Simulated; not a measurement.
# CoC2N2S2, r2SCAN: a self-consistent calculation at fixed positions

Program: an electronic-structure code (development build), plane waves with its own PAW datasets. The cell matches entry 4330304 of the Crystallography Open Database, at 0.964 times its volume per atom.

## Input

Lengths are in Å, energies in eV and positions fractional. Keys for the starting density, mixing and convergence are left out.

```yaml
crystal:
  lattice:
    - [5.2343423, 1.8401584, 0.0]
    - [5.2343423, -1.8401584, 0.0]
    - [1.66505624, 0.0, -5.85997956]
  atoms:
    - { symbol: Co, position: [0.0, 0.0, 0.0] }
    - { symbol: C, position: [0.76443, 0.76443, 0.78138] }
    - { symbol: C, position: [0.23557, 0.23557, 0.21862] }
    - { symbol: "N", position: [0.86195, 0.86195, 0.82706] }
    - { symbol: "N", position: [0.13805, 0.13805, 0.17294] }
    - { symbol: S, position: [0.61852, 0.61852, 0.73194] }
    - { symbol: S, position: [0.38148, 0.38148, 0.26806] }
kpoints:
  mp_grid: { grid: [5, 5, 3], shift: [0.0, 0.0, 0.0] }
magnetization:
  spin_polarized: true
scf:
  occupations: { method: fermi_dirac }
hamiltonian:
  pseudopotentials: { kind: paw }
  xc: r2scan
basis:
  ecutwfc: 500
```

## Result

- Free energy: -8214.9847 eV per cell, -1173.5692 eV per atom (its zero depends on the PAW datasets)
- Energy extrapolated to zero smearing: -8214.9836 eV per cell
- Valence electrons: 47
- k-points at the start of the run: 24
- Spin: collinear
- Total spin moment of the cell: about 3.0 μB

Electrons near each atom are the smooth valence density's integral over a sphere (radii in Å: Co 1.39, C 1.06, N 1.02, S 1.32). The spheres may overlap, only waves up to 11 Å⁻¹ are summed, and the values aren't ionic charges. The spin moments are the program's own, from other spheres that don't overlap.

| Atom | Electrons | Spin moment, μB |
|---|---|---|
| Co 1 | 16.39 | 2.42 |
| C 2 | 5.01 | 0.00 |
| C 3 | 5.01 | 0.00 |
| N 4 | 5.47 | 0.03 |
| N 5 | 5.47 | 0.03 |
| S 6 | 5.72 | 0.05 |
| S 7 | 5.72 | 0.05 |

Long-wave Fourier components of the smooth valence density, as its integral over the cell times exp(-iG·r), in electrons:

| h k l | d, Å | Re | Im |
|---|---|---|---|
| 0 0 1 | 5.860 | 19.8 | 0.00 |
| 1 1 0 | 5.035 | 7.96 | 0.00 |
| 1 1 1 | 4.470 | 12.3 | 0.00 |
| 0 1 0 | 3.457 | 13.9 | 0.00 |
| 1 0 0 | 3.457 | 13.9 | 0.00 |
| 1 1 -1 | 3.389 | 12.7 | 0.00 |
| 0 1 1 | 3.108 | 2.41 | 0.00 |
| 1 0 1 | 3.108 | 2.41 | 0.00 |
| 0 0 2 | 2.930 | -0.12 | 0.00 |
| 1 1 2 | 2.900 | 9.66 | 0.00 |
| 0 1 -1 | 2.862 | 26.2 | 0.00 |
| 1 0 -1 | 2.862 | 26.2 | 0.00 |
| 2 2 1 | 2.583 | 13.7 | 0.00 |
| 2 2 0 | 2.518 | 5.30 | 0.00 |

This state isn't known to be the ground state.
